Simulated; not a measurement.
# Cd2Cl4, r2SCAN: a self-consistent calculation at fixed positions

Program: an electronic-structure code (development build), plane waves with its own PAW datasets. The cell is strained, with displaced atoms. It was generated, and needn't be a real material.

## Input

Lengths are in Å, energies in eV and positions fractional. Keys for the starting density, mixing and convergence are left out.

```yaml
crystal:
  lattice:
    - [5.93545, 3.403435, -0.016844]
    - [-1.955109, 3.362949, -0.003286]
    - [1.968235, 1.122826, 5.982336]
  atoms:
    - { symbol: Cd, position: [0.980397, 0.963201, 0.016664] }
    - { symbol: Cd, position: [0.509285, 0.531311, 0.995701] }
    - { symbol: Cl, position: [0.243566, 0.511249, 0.739943] }
    - { symbol: Cl, position: [0.731873, 0.021929, 0.815588] }
    - { symbol: Cl, position: [0.230356, 0.939969, 0.255317] }
    - { symbol: Cl, position: [0.700422, 0.500821, 0.279415] }
kpoints:
  mp_grid: { grid: [3, 5, 3], shift: [0.0, 0.0, 0.5] }
magnetization:
  spin_polarized: false
scf:
  occupations: { method: fermi_dirac, width: 0.0178 }
  lower_state_search: "off"
hamiltonian:
  pseudopotentials: { kind: paw }
  xc: r2scan
basis:
  ecutwfc: 500
```

## Result

- Free energy: -20878.0657 eV per cell, -3479.6776 eV per atom (its zero depends on the PAW datasets)
- Energy extrapolated to zero smearing: -20878.0657 eV per cell
- Valence electrons: 68
- k-points at the start of the run: 23
- Spin: not polarised

Electrons near each atom are the smooth valence density's integral over a sphere (radii in Å: Cd 1.40, Cl 1.28). The spheres may overlap, only waves up to 11 Å⁻¹ are summed, and the values aren't ionic charges.

| Atom | Electrons |
|---|---|
| Cd 1 | 18.50 |
| Cd 2 | 18.60 |
| Cl 3 | 6.16 |
| Cl 4 | 6.31 |
| Cl 5 | 6.19 |
| Cl 6 | 6.20 |

Long-wave Fourier components of the smooth valence density, as the integral over the cell of the density times exp(-iG·r), in electrons:

| h k l | d, Å | Re | Im |
|---|---|---|---|
| 1 0 0 | 6.404 | -1.66 | 2.87 |
| 0 0 1 | 5.988 | 35.9 | -1.85 |
| 1 0 1 | 5.430 | 0.28 | 3.34 |
| 0 1 0 | 3.890 | -0.50 | 8.02 |
| 1 0 -1 | 3.763 | -0.57 | 5.62 |
| 2 0 1 | 3.357 | 25.6 | 0.38 |
| 1 -1 0 | 3.332 | 27.1 | 0.60 |
| 1 1 0 | 3.317 | 30.4 | 2.02 |
| 0 1 -1 | 3.264 | 0.26 | 7.66 |
| 0 1 1 | 3.260 | 4.15 | 3.78 |
| 2 0 0 | 3.202 | 13.0 | -2.61 |
| 1 0 2 | 3.174 | -3.56 | -0.20 |
| 1 -1 1 | 3.171 | 12.4 | -0.12 |
| 1 1 1 | 3.154 | 12.7 | -0.40 |

This state isn't known to be the ground state.
